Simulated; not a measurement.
# Cr2F4N, PBEsol with spin-orbit coupling: a self-consistent calculation at fixed positions

Program: an electronic-structure code (development build), plane waves with its own PAW datasets. The cell is a crystal's, with a point defect. It was generated, and needn't be a real material.

## Input

Lengths are in Å, energies in eV and positions fractional. Keys for the starting density, mixing and convergence are left out.

```yaml
crystal:
  lattice:
    - [4.947724, -0.040081, -0.019917]
    - [-0.040081, 5.066518, -0.03139]
    - [-0.013774, -0.021709, 3.515865]
  atoms:
    - { symbol: Cr, position: [0.00165, 0.988532, 0.000492], spin: 3, spin_axis: [1.0, 0.0, 0.0] }
    - { symbol: Cr, position: [0.503765, 0.495361, 0.497233], spin: 3, spin_axis: [-0.5, 0.86602, 0.0] }
    - { symbol: F, position: [0.307691, 0.299746, 0.986911] }
    - { symbol: F, position: [0.194348, 0.808059, 0.485166] }
    - { symbol: F, position: [0.689821, 0.701769, 0.992648] }
    - { symbol: F, position: [0.799158, 0.198311, 0.488892] }
    - { symbol: "N", position: [0.49813, 0.046824, 0.059978] }
kpoints:
  mp_grid: { grid: [4, 4, 5], shift: [0.5, 0.5, 0.0] }
magnetization:
  noncollinear: true
  spin_orbit: true
scf:
  occupations: { method: fermi_dirac }
hamiltonian:
  pseudopotentials: { kind: paw_fr }
  xc: pbesol
total_charge: -1
basis:
  ecutwfc: 420
```

## Result

- Free energy: -10264.7376 eV per cell, -1466.3911 eV per atom (its zero depends on the PAW datasets)
- Energy extrapolated to zero smearing: -10264.6600 eV per cell
- Valence electrons: 62
- k-points at the start of the run: 80
- Spin: spinor wavefunctions
- Total spin moment of the cell: about (3.8, 7.0, 0.0) μB

Electrons near each atom are the smooth valence density's integral over a sphere (radii in Å: Cr 1.40, F 0.96, N 1.02). The spheres may overlap, only waves up to 11 Å⁻¹ are summed, and the values aren't ionic charges. The spin moments are the program's own, under a smooth weight round each atom that overlaps its neighbours', so an atom can show some of a neighbour's spin and they needn't add up to the total.

| Atom | Electrons | Spin moment (x, y, z), μB |
|---|---|---|
| Cr 1 | 13.11 | 1.66, 3.03, -0.01 |
| Cr 2 | 13.09 | 1.72, 3.22, -0.01 |
| F 3 | 6.74 | 0.12, 0.22, 0.00 |
| F 4 | 6.70 | 0.13, 0.23, 0.00 |
| F 5 | 6.71 | 0.15, 0.27, 0.00 |
| F 6 | 6.71 | 0.11, 0.20, 0.00 |
| N 7 | 4.54 | -0.18, -0.33, 0.00 |

Long-wave Fourier components of the smooth valence density, as its integral over the cell times exp(-iG·r), in electrons:

| h k l | d, Å | Re | Im |
|---|---|---|---|
| 0 1 0 | 5.066 | 4.74 | -0.77 |
| 1 0 0 | 4.947 | -4.85 | 0.23 |
| 1 -1 0 | 3.568 | 19.3 | -2.76 |
| 0 0 1 | 3.516 | 3.25 | -1.75 |
| 1 1 0 | 3.511 | 19.6 | 1.60 |
| 0 1 -1 | 2.905 | 14.5 | 1.77 |
| 1 0 -1 | 2.877 | 8.17 | -1.09 |
| 0 1 1 | 2.872 | 14.3 | -1.17 |
| 1 0 1 | 2.855 | 8.17 | 0.38 |
| 0 2 0 | 2.533 | 3.65 | 0.49 |
| 1 -1 1 | 2.508 | 14.3 | 1.49 |
| 1 1 -1 | 2.502 | -19.8 | 1.57 |
| 1 -1 -1 | 2.501 | 15.2 | -2.55 |
| 2 0 0 | 2.474 | 4.44 | -0.95 |

This state isn't known to be the ground state.
